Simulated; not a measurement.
# Tl2Bi2Se4Hg4S4, r2SCAN: a self-consistent calculation at fixed positions

Program: an electronic-structure code (development build), plane waves with its own PAW datasets. The cell is a stack of two films. It was generated, and needn't be a real material.

## Input

Lengths are in Å, energies in eV and positions fractional. Keys for the starting density, mixing and convergence are left out.

```yaml
crystal:
  lattice:
    - [4.016964, 0.100005, 0.057745]
    - [2.095087, 3.57443, 0.042092]
    - [0.405999, 0.107324, 29.191392]
  atoms:
    - { symbol: Tl, position: [0.270902, 0.881212, 0.223332] }
    - { symbol: Tl, position: [0.938069, 0.519888, 0.486414] }
    - { symbol: Bi, position: [0.939836, 0.511152, 0.092348] }
    - { symbol: Bi, position: [0.615472, 0.19076, 0.352192] }
    - { symbol: Se, position: [0.259036, 0.872271, 0.037379] }
    - { symbol: Se, position: [0.963394, 0.542873, 0.295963] }
    - { symbol: Se, position: [0.595604, 0.204034, 0.147564] }
    - { symbol: Se, position: [0.286294, 0.860154, 0.409788] }
    - { symbol: Hg, position: [0.044418, 0.338667, 0.573282] }
    - { symbol: Hg, position: [0.368507, 0.655676, 0.685941] }
    - { symbol: Hg, position: [0.691177, 0.005939, 0.799355] }
    - { symbol: Hg, position: [0.03466, 0.344938, 0.910881] }
    - { symbol: S, position: [0.367699, 0.666159, 0.603794] }
    - { symbol: S, position: [0.715821, 0.98119, 0.713582] }
    - { symbol: S, position: [0.017438, 0.340865, 0.825176] }
    - { symbol: S, position: [0.350645, 0.687332, 0.938926] }
kpoints:
  mp_grid: { grid: [5, 5, 1], shift: [0.0, 0.0, 0.0] }
magnetization:
  spin_polarized: false
scf:
  occupations: { method: gaussian, width: 0.0159 }
  lower_state_search: "off"
hamiltonian:
  pseudopotentials: { kind: paw }
  xc: r2scan
basis:
  ecutwfc: 500
```

## Result

- Free energy: -128588.4352 eV per cell, -8036.7772 eV per atom (its zero depends on the PAW datasets)
- Energy extrapolated to zero smearing: -128588.4342 eV per cell
- Valence electrons: 224
- k-points at the start of the run: 13
- Spin: not polarised

Electrons near each atom are the smooth valence density's integral over a sphere (radii in Å: Tl 1.40, Bi 1.40, Se 1.40, Hg 1.40, S 1.32). The spheres may overlap, only waves up to 11 Å⁻¹ are summed, and the values aren't ionic charges.

| Atom | Electrons |
|---|---|
| Tl 1 | 11.21 |
| Tl 2 | 11.24 |
| Bi 3 | 12.72 |
| Bi 4 | 12.70 |
| Se 5 | 14.93 |
| Se 6 | 15.05 |
| Se 7 | 15.06 |
| Se 8 | 15.01 |
| Hg 9 | 18.74 |
| Hg 10 | 18.78 |
| Hg 11 | 18.74 |
| Hg 12 | 18.70 |
| S 13 | 5.47 |
| S 14 | 5.48 |
| S 15 | 5.48 |
| S 16 | 5.33 |

Long-wave Fourier components of the smooth valence density, as its integral over the cell times exp(-iG·r), in electrons:

| h k l | d, Å | Re | Im |
|---|---|---|---|
| 0 0 1 | 29.182 | -0.59 | -0.57 |
| 0 0 2 | 14.591 | -6.68 | -0.89 |
| 0 0 3 | 9.727 | 3.46 | -7.11 |
| 0 0 4 | 7.295 | -21.3 | -12.5 |
| 0 0 5 | 5.836 | -9.86 | 6.94 |
| 0 0 6 | 4.864 | -14.4 | -3.09 |
| 0 0 7 | 4.169 | -1.76 | 5.86 |
| 0 0 8 | 3.648 | -44.1 | -20.5 |
| 1 1 0 | 3.562 | -9.72 | -18.2 |
| 1 1 1 | 3.548 | 0.00 | 2.56 |
| 1 1 -1 | 3.524 | 0.68 | 3.27 |
| 0 1 0 | 3.521 | -10.5 | -0.74 |
| 0 1 1 | 3.498 | 12.5 | -8.06 |
| 0 1 -1 | 3.493 | 11.8 | -4.64 |

This state isn't known to be the ground state.
